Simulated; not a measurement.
# Cr3As3Ba3, PBE: a self-consistent calculation at fixed positions

Program: an electronic-structure code (development build), plane waves with its own PAW datasets. The cell is a known structure type with other elements put in, at an estimated volume. It was generated, and needn't be a real material.

## Input

Lengths are in Å, energies in eV and positions fractional. Keys for the starting density, mixing and convergence are left out.

```yaml
crystal:
  lattice:
    - [7.588329, 0.0, 0.0]
    - [-3.794165, 6.571686, 0.0]
    - [0.0, 0.0, 3.900523]
  atoms:
    - { symbol: Cr, position: [0.2536, 0.0, 0.0] }
    - { symbol: Cr, position: [0.7464, 0.7464, 0.0] }
    - { symbol: Cr, position: [0.0, 0.2536, 0.0] }
    - { symbol: As, position: [0.3333, 0.6667, 0.0] }
    - { symbol: As, position: [0.6667, 0.3333, 0.0] }
    - { symbol: Ba, position: [0.5937, 0.0, 0.5] }
    - { symbol: Ba, position: [0.4063, 0.4063, 0.5] }
    - { symbol: Ba, position: [0.0, 0.5937, 0.5] }
    - { symbol: As, position: [0.0, 0.0, 0.5] }
kpoints:
  mp_grid: { grid: [3, 3, 5], shift: [0.0, 0.0, 0.0] }
magnetization:
  spin_polarized: false
scf:
  occupations: { method: methfessel_paxton, width: 0.1342 }
  lower_state_search: "off"
hamiltonian:
  pseudopotentials: { kind: paw }
  xc: pbe
basis:
  ecutwfc: 420
```

## Result

- Free energy: -42545.5298 eV per cell, -4727.2811 eV per atom (its zero depends on the PAW datasets)
- Energy extrapolated to zero smearing: -42545.5235 eV per cell
- Valence electrons: 117
- k-points at the start of the run: 12
- Spin: not polarised

Electrons near each atom are the smooth valence density's integral over a sphere (radii in Å: Cr 1.40, As 1.40, Ba 1.40). The spheres may overlap, only waves up to 11 Å⁻¹ are summed, and the values aren't ionic charges.

| Atom | Electrons |
|---|---|
| Cr 1 | 13.01 |
| Cr 2 | 13.01 |
| Cr 3 | 13.01 |
| As 4 | 14.24 |
| As 5 | 14.24 |
| Ba 6 | 7.60 |
| Ba 7 | 7.60 |
| Ba 8 | 7.60 |
| As 9 | 14.14 |

Long-wave Fourier components of the smooth valence density, as its integral over the cell times exp(-iG·r), in electrons:

| h k l | d, Å | Re | Im |
|---|---|---|---|
| 1 -1 0 | 6.572 | 6.92 | 0.00 |
| 1 0 0 | 6.572 | 6.93 | 0.00 |
| 0 1 0 | 6.572 | 6.93 | 0.00 |
| 0 0 1 | 3.901 | 28.8 | 0.00 |
| 1 -2 0 | 3.794 | 17.1 | -11.7 |
| 2 -1 0 | 3.794 | 17.1 | 11.7 |
| 1 1 0 | 3.794 | 17.1 | -11.7 |
| 1 -1 1 | 3.354 | -9.22 | 0.00 |
| 1 -1 -1 | 3.354 | -9.22 | 0.00 |
| 0 1 1 | 3.354 | -9.22 | 0.00 |
| 0 1 -1 | 3.354 | -9.22 | 0.00 |
| 1 0 1 | 3.354 | -9.22 | 0.00 |
| 1 0 -1 | 3.354 | -9.22 | 0.00 |
| 2 -2 0 | 3.286 | -2.91 | 0.00 |

This state isn't known to be the ground state.
